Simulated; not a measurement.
# Fe2Nb2O8, r2SCAN: a self-consistent calculation at fixed positions

Program: an electronic-structure code (development build), plane waves with its own PAW datasets. The cell is strained, with displaced atoms. It was generated, and needn't be a real material.

## Input

Lengths are in Å, energies in eV and positions fractional. Keys for the starting density, mixing and convergence are left out.

```yaml
crystal:
  lattice:
    - [-0.067368, 3.819851, 0.014706]
    - [6.071733, -2.019865, 0.017763]
    - [1.923291, -0.059902, -6.442058]
  atoms:
    - { symbol: Fe, position: [0.135549, 0.381152, 0.206804] }
    - { symbol: Fe, position: [0.800944, 0.611568, 0.804873] }
    - { symbol: Nb, position: [0.138392, 0.204317, 0.760206] }
    - { symbol: Nb, position: [0.969352, 0.832384, 0.173185] }
    - { symbol: O, position: [0.278033, 0.52253, 0.859223] }
    - { symbol: O, position: [0.67675, 0.462206, 0.16986] }
    - { symbol: O, position: [0.428379, 0.732548, 0.170128] }
    - { symbol: O, position: [0.688606, 0.254676, 0.814036] }
    - { symbol: O, position: [0.110463, 0.152102, 0.10331] }
    - { symbol: O, position: [0.925616, 0.900135, 0.828824] }
    - { symbol: O, position: [0.115159, 0.255382, 0.485606] }
    - { symbol: O, position: [0.825006, 0.730053, 0.507446] }
kpoints:
  mp_grid: { grid: [5, 3, 3], shift: [0.0, 0.0, 0.0] }
magnetization:
  spin_polarized: false
scf:
  occupations: { method: methfessel_paxton, width: 0.0497 }
  lower_state_search: "off"
hamiltonian:
  pseudopotentials: { kind: paw }
  xc: r2scan
basis:
  ecutwfc: 500
```

## Result

- Free energy: -22647.5239 eV per cell, -1887.2937 eV per atom (its zero depends on the PAW datasets)
- Energy extrapolated to zero smearing: -22647.5236 eV per cell
- Valence electrons: 106
- k-points at the start of the run: 23
- Spin: not polarised

Electrons near each atom are the smooth valence density's integral over a sphere (radii in Å: Fe 1.40, Nb 1.40, O 0.95). The spheres may overlap, only waves up to 11 Å⁻¹ are summed, and the values aren't ionic charges.

| Atom | Electrons |
|---|---|
| Fe 1 | 16.63 |
| Fe 2 | 16.28 |
| Nb 3 | 12.52 |
| Nb 4 | 11.63 |
| O 5 | 5.68 |
| O 6 | 5.65 |
| O 7 | 5.77 |
| O 8 | 5.81 |
| O 9 | 5.88 |
| O 10 | 5.92 |
| O 11 | 5.81 |
| O 12 | 5.53 |

Long-wave Fourier components of the smooth valence density, as its integral over the cell times exp(-iG·r), in electrons:

| h k l | d, Å | Re | Im |
|---|---|---|---|
| 0 0 1 | 6.450 | 21.5 | 1.92 |
| 0 1 0 | 5.791 | -18.2 | -3.33 |
| 0 1 1 | 5.079 | -3.51 | 3.24 |
| 0 1 -1 | 3.808 | -4.37 | 0.43 |
| 1 -1 0 | 3.661 | 29.3 | 2.47 |
| 1 0 0 | 3.592 | 29.3 | 0.25 |
| 1 -1 -1 | 3.325 | -12.5 | -5.21 |
| 1 0 1 | 3.251 | -13.2 | -1.92 |
| 0 1 2 | 3.231 | 9.95 | -0.73 |
| 0 0 2 | 3.225 | -31.2 | -3.61 |
| 1 -1 1 | 3.060 | 14.7 | 2.90 |
| 1 0 -1 | 3.037 | 16.4 | 0.02 |
| 0 2 1 | 2.973 | 33.1 | 1.15 |
| 0 2 0 | 2.895 | -15.2 | 1.37 |

This state isn't known to be the ground state.
